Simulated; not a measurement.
# CdF6B3TlSn, r2SCAN: a self-consistent calculation at fixed positions

Program: an electronic-structure code (development build), plane waves with its own PAW datasets. The cell is a crystal's, with a point defect. It was generated, and needn't be a real material.

## Input

Lengths are in Å, energies in eV and positions fractional. Keys for the starting density, mixing and convergence are left out.

```yaml
crystal:
  lattice:
    - [4.201597, 2.537295, 3.52065]
    - [-4.083861, 2.640949, 3.300688]
    - [0.148635, -5.153785, 3.393168]
  atoms:
    - { symbol: Cd, position: [0.099716, 0.102344, 0.097026] }
    - { symbol: F, position: [0.274684, 0.194101, 0.676015] }
    - { symbol: F, position: [0.653685, 0.300055, 0.175285] }
    - { symbol: F, position: [0.173373, 0.654331, 0.314808] }
    - { symbol: F, position: [0.900399, 0.203187, 0.672868] }
    - { symbol: F, position: [0.694044, 0.882288, 0.209152] }
    - { symbol: F, position: [0.210349, 0.689523, 0.908912] }
    - { symbol: B, position: [0.085846, 0.127139, 0.588563] }
    - { symbol: B, position: [0.602468, 0.081785, 0.136917] }
    - { symbol: B, position: [0.122889, 0.576746, 0.081057] }
    - { symbol: Tl, position: [0.632546, 0.626334, 0.618837] }
    - { symbol: Sn, position: [0.581678, 0.097363, 0.506331] }
kpoints:
  mp_grid: { grid: [3, 3, 3], shift: [0.5, 0.5, 0.0] }
magnetization:
  spin_polarized: false
scf:
  occupations: { method: methfessel_paxton, width: 0.2072 }
  lower_state_search: "off"
hamiltonian:
  pseudopotentials: { kind: paw }
  xc: r2scan
basis:
  ecutwfc: 500
```

## Result

- Free energy: -31086.5418 eV per cell, -2590.5451 eV per atom (its zero depends on the PAW datasets)
- Energy extrapolated to zero smearing: -31086.5425 eV per cell
- Valence electrons: 98
- k-points at the start of the run: 14
- Spin: not polarised

Electrons near each atom are the smooth valence density's integral over a sphere (radii in Å: Cd 1.40, F 0.96, B 1.15, Tl 1.40, Sn 1.40). The spheres may overlap, only waves up to 11 Å⁻¹ are summed, and the values aren't ionic charges.

| Atom | Electrons |
|---|---|
| Cd 1 | 18.53 |
| F 2 | 6.92 |
| F 3 | 6.87 |
| F 4 | 6.73 |
| F 5 | 6.93 |
| F 6 | 6.85 |
| F 7 | 6.79 |
| B 8 | 5.16 |
| B 9 | 4.64 |
| B 10 | 3.54 |
| Tl 11 | 11.22 |
| Sn 12 | 12.32 |

Long-wave Fourier components of the smooth valence density, as its integral over the cell times exp(-iG·r), in electrons:

| h k l | d, Å | Re | Im |
|---|---|---|---|
| 0 0 1 | 6.151 | -2.02 | -7.25 |
| 1 0 0 | 6.037 | 1.58 | -1.45 |
| 0 1 0 | 5.854 | 18.7 | -14.2 |
| 0 1 -1 | 4.428 | 2.12 | 9.40 |
| 1 0 -1 | 4.332 | 18.5 | -11.6 |
| 1 0 1 | 4.285 | 19.9 | -19.4 |
| 1 1 0 | 4.271 | 5.82 | -5.02 |
| 1 -1 0 | 4.138 | 2.77 | 5.05 |
| 0 1 1 | 4.075 | 4.51 | -7.54 |
| 1 1 -1 | 3.626 | 0.34 | -3.37 |
| 1 -1 1 | 3.517 | 6.04 | 5.12 |
| 1 1 1 | 3.401 | 20.6 | -9.27 |
| 1 -1 -1 | 3.355 | 7.21 | -4.95 |
| 0 0 2 | 3.075 | -1.04 | -30.7 |

This state isn't known to be the ground state.
